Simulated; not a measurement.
# Fe4Sb4S4, PBE: a self-consistent calculation at fixed positions

Program: an electronic-structure code (development build), plane waves with its own PAW datasets. The cell is strained, with displaced atoms. It was generated, and needn't be a real material.

## Input

Lengths are in Å, energies in eV and positions fractional. Keys for the starting density, mixing and convergence are left out.

```yaml
crystal:
  lattice:
    - [5.951502, -0.010218, 0.094621]
    - [-0.010065, 5.927322, -0.018906]
    - [2.329637, -0.021628, 5.583617]
  atoms:
    - { symbol: Fe, position: [0.716673, 0.996144, 0.332354] }
    - { symbol: Fe, position: [0.28596, 0.535652, 0.185594] }
    - { symbol: Fe, position: [0.352325, 0.990696, 0.668067] }
    - { symbol: Fe, position: [0.691504, 0.486652, 0.811822] }
    - { symbol: Sb, position: [0.186681, 0.096301, 0.104227] }
    - { symbol: Sb, position: [0.843964, 0.629591, 0.41197] }
    - { symbol: Sb, position: [0.833411, 0.857365, 0.887661] }
    - { symbol: Sb, position: [0.165621, 0.324109, 0.614065] }
    - { symbol: S, position: [0.62245, 0.182554, 0.683322] }
    - { symbol: S, position: [0.406488, 0.625596, 0.833376] }
    - { symbol: S, position: [0.342104, 0.849236, 0.33314] }
    - { symbol: S, position: [0.660729, 0.365452, 0.140746] }
kpoints:
  mp_grid: { grid: [4, 3, 3], shift: [0.5, 0.0, 0.0] }
magnetization:
  spin_polarized: false
scf:
  occupations: { method: fermi_dirac }
hamiltonian:
  pseudopotentials: { kind: paw }
  xc: pbe
basis:
  ecutwfc: 420
```

## Result

- Free energy: -47467.6830 eV per cell, -3955.6403 eV per atom (its zero depends on the PAW datasets)
- Energy extrapolated to zero smearing: -47467.6026 eV per cell
- Valence electrons: 148
- k-points at the start of the run: 18
- Spin: not polarised

Electrons near each atom are the smooth valence density's integral over a sphere (radii in Å: Fe 1.40, Sb 1.40, S 1.32). The spheres may overlap, only waves up to 11 Å⁻¹ are summed, and the values aren't ionic charges.

| Atom | Electrons |
|---|---|
| Fe 1 | 16.18 |
| Fe 2 | 16.53 |
| Fe 3 | 16.72 |
| Fe 4 | 17.51 |
| Sb 5 | 13.23 |
| Sb 6 | 13.33 |
| Sb 7 | 13.13 |
| Sb 8 | 13.15 |
| S 9 | 5.90 |
| S 10 | 6.19 |
| S 11 | 5.66 |
| S 12 | 5.51 |

Long-wave Fourier components of the smooth valence density, as its integral over the cell times exp(-iG·r), in electrons:

| h k l | d, Å | Re | Im |
|---|---|---|---|
| 0 1 0 | 5.927 | 2.54 | 3.16 |
| 0 0 1 | 5.546 | -2.65 | 2.82 |
| 1 0 0 | 5.456 | -7.84 | 1.57 |
| 1 0 1 | 5.020 | -5.80 | -8.76 |
| 0 1 -1 | 4.062 | -11.3 | 3.26 |
| 0 1 1 | 4.037 | 0.43 | 0.24 |
| 1 -1 0 | 4.016 | 13.4 | -3.69 |
| 1 1 0 | 4.013 | -16.5 | -2.43 |
| 1 -1 1 | 3.842 | 40.9 | 1.37 |
| 1 1 1 | 3.819 | 47.2 | -5.73 |
| 1 0 -1 | 3.288 | 4.29 | 4.46 |
| 1 0 2 | 3.004 | -39.0 | 4.09 |
| 0 2 0 | 2.964 | 37.1 | -2.16 |
| 2 0 1 | 2.961 | -3.19 | 5.43 |

This state isn't known to be the ground state.
